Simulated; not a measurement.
# Nb, PBE: a self-consistent calculation at fixed positions

Program: an electronic-structure code (development build), plane waves with its own PAW datasets. The cell is a known structure type with other elements put in, then strained and with its atoms displaced. It was generated, and needn't be a real material.

## Input

Lengths are in Å, energies in eV and positions fractional. Keys for the starting density, mixing and convergence are left out.

```yaml
crystal:
  lattice:
    - [0.028787, 2.037391, 2.070437]
    - [2.079062, 0.000227, 2.098996]
    - [2.045335, 2.032223, 0.033954]
  atoms:
    - { symbol: Nb, position: [0.977915, 0.039716, 0.061919] }
kpoints:
  mp_grid: { grid: [8, 7, 8], shift: [0.5, 0.0, 0.5] }
magnetization:
  spin_polarized: false
scf:
  occupations: { method: fermi_dirac }
  lower_state_search: "off"
hamiltonian:
  pseudopotentials: { kind: paw }
  xc: pbe
basis:
  ecutwfc: 420
```

## Result

- Free energy: -4551.9181 eV per cell, -4551.9181 eV per atom (its zero depends on the PAW datasets)
- Energy extrapolated to zero smearing: -4551.8941 eV per cell
- Valence electrons: 13
- k-points at the start of the run: 224
- Spin: not polarised

Electrons near each atom are the smooth valence density's integral over a sphere (radii in Å: Nb 1.40). The spheres may overlap, only waves up to 11 Å⁻¹ are summed, and the values aren't ionic charges.

| Atom | Electrons |
|---|---|
| Nb 1 | 11.60 |

Long-wave Fourier components of the smooth valence density, as its integral over the cell times exp(-iG·r), in electrons:

| h k l | d, Å | Re | Im |
|---|---|---|---|
| 1 1 1 | 2.391 | 4.41 | -2.41 |
| 0 1 0 | 2.390 | 4.87 | -1.24 |
| 1 0 0 | 2.347 | 4.83 | 0.68 |
| 0 0 1 | 2.339 | 4.49 | -1.84 |
| 1 1 0 | 2.067 | 3.90 | -0.43 |
| 0 1 1 | 2.047 | 3.10 | -2.30 |
| 1 0 1 | 2.035 | 3.68 | -0.94 |
| 1 2 1 | 1.477 | 1.28 | -1.19 |
| 2 1 1 | 1.452 | 1.55 | -0.59 |
| 0 1 -1 | 1.448 | 1.63 | 0.23 |
| 1 -1 0 | 1.445 | 1.52 | 0.62 |
| 1 1 2 | 1.441 | 1.02 | -1.26 |
| 1 0 -1 | 1.433 | 1.37 | 0.80 |
| 2 2 1 | 1.255 | 0.65 | -0.46 |

This state isn't known to be the ground state.
